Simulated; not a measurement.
# O4P, B3LYP: a self-consistent calculation at fixed positions

Program: an electronic-structure code (development build), plane waves with its own PAW datasets. The system is an isolated atom, molecule or cluster in a periodic box.

## Input

Lengths are in Å, energies in eV and positions fractional. Keys for the starting density, mixing and convergence are left out.

```yaml
crystal:
  lattice:
    - [10.662993, 0.0, 0.0]
    - [0.0, 10.662993, 0.0]
    - [0.0, 0.0, 10.662993]
  atoms:
    - { symbol: O, position: [0.421462828, 0.421462828, 0.590107042] }
    - { symbol: O, position: [0.583432443, 0.416567557, 0.41772511] }
    - { symbol: P, position: [0.5, 0.5, 0.5] }
    - { symbol: O, position: [0.578537172, 0.578537172, 0.590107042] }
    - { symbol: O, position: [0.416567557, 0.583432443, 0.41772511] }
kpoints:
  mp_grid: { grid: [1, 1, 1], shift: [0, 0, 0] }
magnetization:
  spin_polarized: false
scf:
  occupations: { method: cold, width: 0.1305 }
hamiltonian:
  pseudopotentials: { kind: paw }
  xc: b3lyp
total_charge: -1
basis:
  ecutwfc: 420
```

## Result

- Free energy: -3036.2180 eV per cell, -607.2436 eV per atom (its zero depends on the PAW datasets)
- Valence electrons: 30
- k-points at the start of the run: 1
- Spin: not polarised

Electrons near each atom are the smooth valence density's integral over a sphere (radii in Å: O 0.95, P 1.39). The spheres may overlap, only waves up to 11 Å⁻¹ are summed, and the values aren't ionic charges.

| Atom | Electrons |
|---|---|
| O 1 | 5.69 |
| O 2 | 5.76 |
| P 3 | 9.93 |
| O 4 | 5.69 |
| O 5 | 5.76 |

Long-wave Fourier components of the smooth valence density, as its integral over the cell times exp(-iG·r), in electrons:

| h k l | d, Å | Re | Im |
|---|---|---|---|
| 0 0 1 | 10.663 | -25.2 | 0.40 |
| 0 1 0 | 10.663 | -25.6 | 0.00 |
| 1 0 0 | 10.663 | -25.6 | 0.00 |
| 0 1 1 | 7.540 | 21.6 | -0.43 |
| 0 1 -1 | 7.540 | 21.6 | 0.43 |
| 1 0 1 | 7.540 | 21.6 | -0.43 |
| 1 0 -1 | 7.540 | 21.6 | 0.43 |
| 1 1 0 | 7.540 | 22.4 | 0.00 |
| 1 -1 0 | 7.540 | 21.5 | 0.00 |
| 1 1 1 | 6.156 | -18.9 | -2.48 |
| 1 1 -1 | 6.156 | -18.9 | 2.48 |
| 1 -1 1 | 6.156 | -18.1 | 3.34 |
| 1 -1 -1 | 6.156 | -18.1 | -3.34 |
| 0 0 2 | 5.332 | 13.6 | -0.40 |

A later search on this cell and these settings reached a state 71 meV per atom lower, so the state above isn't the ground state.
